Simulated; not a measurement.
# Ba2Al2Ge2H2, r2SCAN with spin-orbit coupling: a self-consistent calculation at fixed positions

Program: an electronic-structure code (development build), plane waves with its own PAW datasets. The cell is strained, with displaced atoms. It was generated, and needn't be a real material.

## Input

Lengths are in Å, energies in eV and positions fractional. Keys for the starting density, mixing and convergence are left out.

```yaml
crystal:
  lattice:
    - [6.381056, 3.658011, 0.018938]
    - [-2.12819, 3.660039, 0.044368]
    - [-0.015264, 0.052692, 5.164534]
  atoms:
    - { symbol: Ba, position: [0.997152, 0.045344, 0.016553] }
    - { symbol: Ba, position: [0.494119, 0.522514, 0.992158] }
    - { symbol: Al, position: [0.325742, 0.986373, 0.535182] }
    - { symbol: Al, position: [0.841589, 0.445471, 0.54529] }
    - { symbol: Ge, position: [0.159746, 0.489852, 0.469775] }
    - { symbol: Ge, position: [0.67491, 0.024853, 0.465276] }
    - { symbol: H, position: [0.325409, 0.970995, 0.891145] }
    - { symbol: H, position: [0.822303, 0.491825, 0.873935] }
kpoints:
  mp_grid: { grid: [3, 4, 4], shift: [0.5, 0.5, 0.0] }
magnetization:
  noncollinear: true
  spin_orbit: true
scf:
  occupations: { method: fermi_dirac, width: 0.0833 }
hamiltonian:
  pseudopotentials: { kind: paw_fr }
  xc: r2scan
total_charge: 1
basis:
  ecutwfc: 500
```

## Result

- Free energy: -21626.8936 eV per cell, -2703.3617 eV per atom (its zero depends on the PAW datasets)
- Energy extrapolated to zero smearing: -21626.8343 eV per cell
- Valence electrons: 55
- k-points at the start of the run: 24
- Spin: spinor wavefunctions, with every site's spin moment under 0.01 μB

Electrons near each atom are the smooth valence density's integral over a sphere (radii in Å: Ba 1.40, Al 1.40, Ge 1.40, H 0.66). The spheres may overlap, only waves up to 11 Å⁻¹ are summed, and the values aren't ionic charges.

| Atom | Electrons |
|---|---|
| Ba 1 | 7.37 |
| Ba 2 | 7.36 |
| Al 3 | 2.13 |
| Al 4 | 2.36 |
| Ge 5 | 13.15 |
| Ge 6 | 13.09 |
| H 7 | 0.68 |
| H 8 | 0.70 |

Long-wave Fourier components of the smooth valence density, as its integral over the cell times exp(-iG·r), in electrons:

| h k l | d, Å | Re | Im |
|---|---|---|---|
| 1 0 0 | 7.355 | 1.27 | 0.35 |
| 0 0 1 | 5.164 | -12.7 | -3.20 |
| 1 0 1 | 4.237 | -0.85 | -1.36 |
| 0 1 0 | 4.233 | -0.25 | -3.53 |
| 1 0 -1 | 4.216 | -1.42 | 0.25 |
| 1 -1 0 | 3.679 | -4.72 | 17.7 |
| 2 0 0 | 3.678 | -3.54 | -15.1 |
| 1 1 0 | 3.659 | -1.70 | 13.9 |
| 0 1 1 | 3.308 | -0.54 | 0.98 |
| 0 1 -1 | 3.241 | 0.66 | 2.84 |
| 1 -1 -1 | 3.018 | 12.5 | -15.9 |
| 1 1 1 | 3.015 | 19.9 | -17.1 |
| 2 0 1 | 3.003 | 11.8 | 17.9 |
| 2 0 -1 | 2.988 | 20.6 | 15.7 |

A later search on this cell and these settings reached a state 2.1 meV per atom lower, so the state above isn't the ground state.
